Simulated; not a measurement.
# Ga3YbB, r2SCAN: a self-consistent calculation at fixed positions

Program: an electronic-structure code (development build), plane waves with its own PAW datasets. The cell is a known structure type with other elements put in, at an estimated volume. It was generated, and needn't be a real material.

## Input

Lengths are in Å, energies in eV and positions fractional. Keys for the starting density, mixing and convergence are left out.

```yaml
crystal:
  lattice:
    - [4.311936, 0.0, 0.0]
    - [0.0, 4.311936, 0.0]
    - [0.0, 0.0, 4.311936]
  atoms:
    - { symbol: Ga, position: [0.0, 0.5, 0.5] }
    - { symbol: Ga, position: [0.5, 0.0, 0.5] }
    - { symbol: Ga, position: [0.5, 0.5, 0.0] }
    - { symbol: Yb, position: [0.0, 0.0, 0.0] }
    - { symbol: B, position: [0.5, 0.5, 0.5] }
kpoints:
  mp_grid: { grid: [4, 4, 4], shift: [0.5, 0.5, 0.5] }
magnetization:
  spin_polarized: false
scf:
  occupations: { method: cold, width: 0.0155 }
  lower_state_search: standard
hamiltonian:
  pseudopotentials: { kind: paw }
  xc: r2scan
basis:
  ecutwfc: 500
```

## Result

- Free energy: -25331.5998 eV per cell, -5066.3200 eV per atom (its zero depends on the PAW datasets)
- Energy extrapolated to zero smearing: -25331.5996 eV per cell
- Valence electrons: 66
- k-points at the start of the run: 4
- Spin: not polarised

Electrons near each atom are the smooth valence density's integral over a sphere (radii in Å: Ga 1.40, Yb 1.40, B 1.15). The spheres may overlap, only waves up to 11 Å⁻¹ are summed, and the values aren't ionic charges.

| Atom | Electrons |
|---|---|
| Ga 1 | 12.29 |
| Ga 2 | 12.29 |
| Ga 3 | 12.29 |
| Yb 4 | 22.14 |
| B 5 | 2.82 |

Long-wave Fourier components of the smooth valence density, as its integral over the cell times exp(-iG·r), in electrons:

| h k l | d, Å | Re | Im |
|---|---|---|---|
| 0 0 1 | 4.312 | 6.72 | 0.00 |
| 0 1 0 | 4.312 | 6.72 | 0.00 |
| 1 0 0 | 4.312 | 6.72 | 0.00 |
| 0 1 1 | 3.049 | 8.78 | 0.00 |
| 0 1 -1 | 3.049 | 8.78 | 0.00 |
| 1 0 1 | 3.049 | 8.78 | 0.00 |
| 1 0 -1 | 3.049 | 8.78 | 0.00 |
| 1 1 0 | 3.049 | 8.78 | 0.00 |
| 1 -1 0 | 3.049 | 8.78 | 0.00 |
| 1 1 1 | 2.490 | 37.8 | 0.00 |
| 1 1 -1 | 2.490 | 37.8 | 0.00 |
| 1 -1 1 | 2.490 | 37.8 | 0.00 |
| 1 -1 -1 | 2.490 | 37.8 | 0.00 |
| 0 0 2 | 2.156 | 35.5 | 0.00 |

This state isn't known to be the ground state.
